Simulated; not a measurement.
# FeO3Sr, PBE: a self-consistent calculation at fixed positions

Program: an electronic-structure code (development build), plane waves with its own PAW datasets. The cell is a known structure type with other elements put in, at an estimated volume. It was generated, and needn't be a real material.

## Input

Lengths are in Å, energies in eV and positions fractional. Keys for the starting density, mixing and convergence are left out.

```yaml
crystal:
  lattice:
    - [3.84024016, 0.0, 0.0]
    - [0.0, 3.84024016, 0.0]
    - [0.0, 0.0, 3.84024016]
  atoms:
    - { symbol: Fe, position: [0.0, 0.0, 0.0], spin: 4.0 }
    - { symbol: O, position: [0.5, 0.0, 0.0] }
    - { symbol: O, position: [0.0, 0.5, 0.0] }
    - { symbol: O, position: [0.0, 0.0, 0.5] }
    - { symbol: Sr, position: [0.5, 0.5, 0.5] }
kpoints:
  mp_grid: { grid: [5, 5, 5], shift: [0.0, 0.0, 0.0] }
magnetization:
  spin_polarized: true
scf:
  occupations: { method: fermi_dirac }
hamiltonian:
  pseudopotentials: { kind: paw }
  xc: pbe
basis:
  ecutwfc: 420
```

## Result

- Free energy: -9729.5667 eV per cell, -1945.9133 eV per atom (its zero depends on the PAW datasets)
- Energy extrapolated to zero smearing: -9729.5330 eV per cell
- Valence electrons: 44
- k-points at the start of the run: 10
- Spin: collinear
- Total spin moment of the cell: about 3.2 μB

Electrons near each atom are the smooth valence density's integral over a sphere (radii in Å: Fe 1.40, O 0.95, Sr 1.40). The spheres may overlap, only waves up to 11 Å⁻¹ are summed, and the values aren't ionic charges. The spin moments are the program's own, from other spheres that don't overlap.

| Atom | Electrons | Spin moment, μB |
|---|---|---|
| Fe 1 | 16.70 | 2.51 |
| O 2 | 5.67 | 0.12 |
| O 3 | 5.67 | 0.12 |
| O 4 | 5.67 | 0.12 |
| Sr 5 | 8.06 | 0.01 |

Long-wave Fourier components of the smooth valence density, as its integral over the cell times exp(-iG·r), in electrons:

| h k l | d, Å | Re | Im |
|---|---|---|---|
| 0 0 1 | 3.840 | 11.6 | 0.00 |
| 0 1 0 | 3.840 | 11.6 | 0.00 |
| 1 0 0 | 3.840 | 11.6 | 0.00 |
| 0 1 1 | 2.716 | 10.4 | 0.00 |
| 0 1 -1 | 2.716 | 10.4 | 0.00 |
| 1 0 1 | 2.716 | 10.4 | 0.00 |
| 1 0 -1 | 2.716 | 10.4 | 0.00 |
| 1 1 0 | 2.716 | 10.4 | 0.00 |
| 1 -1 0 | 2.716 | 10.4 | 0.00 |
| 1 1 1 | 2.217 | -4.09 | 0.00 |
| 1 1 -1 | 2.217 | -4.09 | 0.00 |
| 1 -1 1 | 2.217 | -4.09 | 0.00 |
| 1 -1 -1 | 2.217 | -4.09 | 0.00 |
| 0 0 2 | 1.920 | 18.5 | 0.00 |

This state isn't known to be the ground state.
